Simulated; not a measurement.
# CaSn2Ge2, r2SCAN: a self-consistent calculation at fixed positions

Program: an electronic-structure code (development build), plane waves with its own PAW datasets. The cell is a slab in vacuum. It was generated, and needn't be a real material.

## Input

Lengths are in Å, energies in eV and positions fractional. Keys for the starting density, mixing and convergence are left out.

```yaml
crystal:
  lattice:
    - [4.519174, 0.0, 0.0]
    - [-2.257549, 3.912587, 0.0]
    - [0.0, 0.0, 22.8265348]
  atoms:
    - { symbol: Ca, position: [0.012849, 0.060614, 0.49883113] }
    - { symbol: Sn, position: [0.332491, 0.665474, 0.37237365] }
    - { symbol: Sn, position: [0.656034, 0.34479, 0.62762635] }
    - { symbol: Ge, position: [0.308103, 0.663469, 0.59113557] }
    - { symbol: Ge, position: [0.660307, 0.329673, 0.40437248] }
kpoints:
  mp_grid: { grid: [5, 5, 1], shift: [0.0, 0.0, 0.0] }
magnetization:
  spin_polarized: false
scf:
  occupations: { method: fermi_dirac }
  lower_state_search: "off"
hamiltonian:
  pseudopotentials: { kind: paw }
  xc: r2scan
efield:
  axis: 3
  dipole_correction: true
basis:
  ecutwfc: 500
```

## Result

- Free energy: -22504.6323 eV per cell, -4500.9265 eV per atom (its zero depends on the PAW datasets)
- Energy extrapolated to zero smearing: -22504.5819 eV per cell
- Valence electrons: 66
- k-points at the start of the run: 13
- Spin: not polarised

Electrons near each atom are the smooth valence density's integral over a sphere (radii in Å: Ca 1.40, Sn 1.40, Ge 1.40). The spheres may overlap, only waves up to 11 Å⁻¹ are summed, and the values aren't ionic charges.

| Atom | Electrons |
|---|---|
| Ca 1 | 8.29 |
| Sn 2 | 12.19 |
| Sn 3 | 12.16 |
| Ge 4 | 12.85 |
| Ge 5 | 12.86 |

Long-wave Fourier components of the smooth valence density, as its integral over the cell times exp(-iG·r), in electrons:

| h k l | d, Å | Re | Im |
|---|---|---|---|
| 0 0 1 | 22.826 | -52.2 | -0.40 |
| 0 0 2 | 11.413 | 19.0 | 0.43 |
| 0 0 3 | 7.609 | 14.8 | 0.03 |
| 0 0 4 | 5.707 | -32.6 | -0.76 |
| 0 0 5 | 4.565 | 29.3 | 1.34 |
| 1 0 0 | 3.914 | -13.7 | -1.92 |
| 0 1 0 | 3.913 | -15.5 | -2.40 |
| 1 -1 0 | 3.913 | -14.5 | 0.45 |
| 1 0 1 | 3.858 | 7.67 | 2.49 |
| 1 0 -1 | 3.858 | 9.89 | 1.07 |
| 0 1 1 | 3.856 | 11.6 | 1.77 |
| 0 1 -1 | 3.856 | 9.03 | 2.82 |
| 1 -1 1 | 3.856 | 12.3 | -0.74 |
| 1 -1 -1 | 3.856 | 7.31 | -1.09 |

This state isn't known to be the ground state.
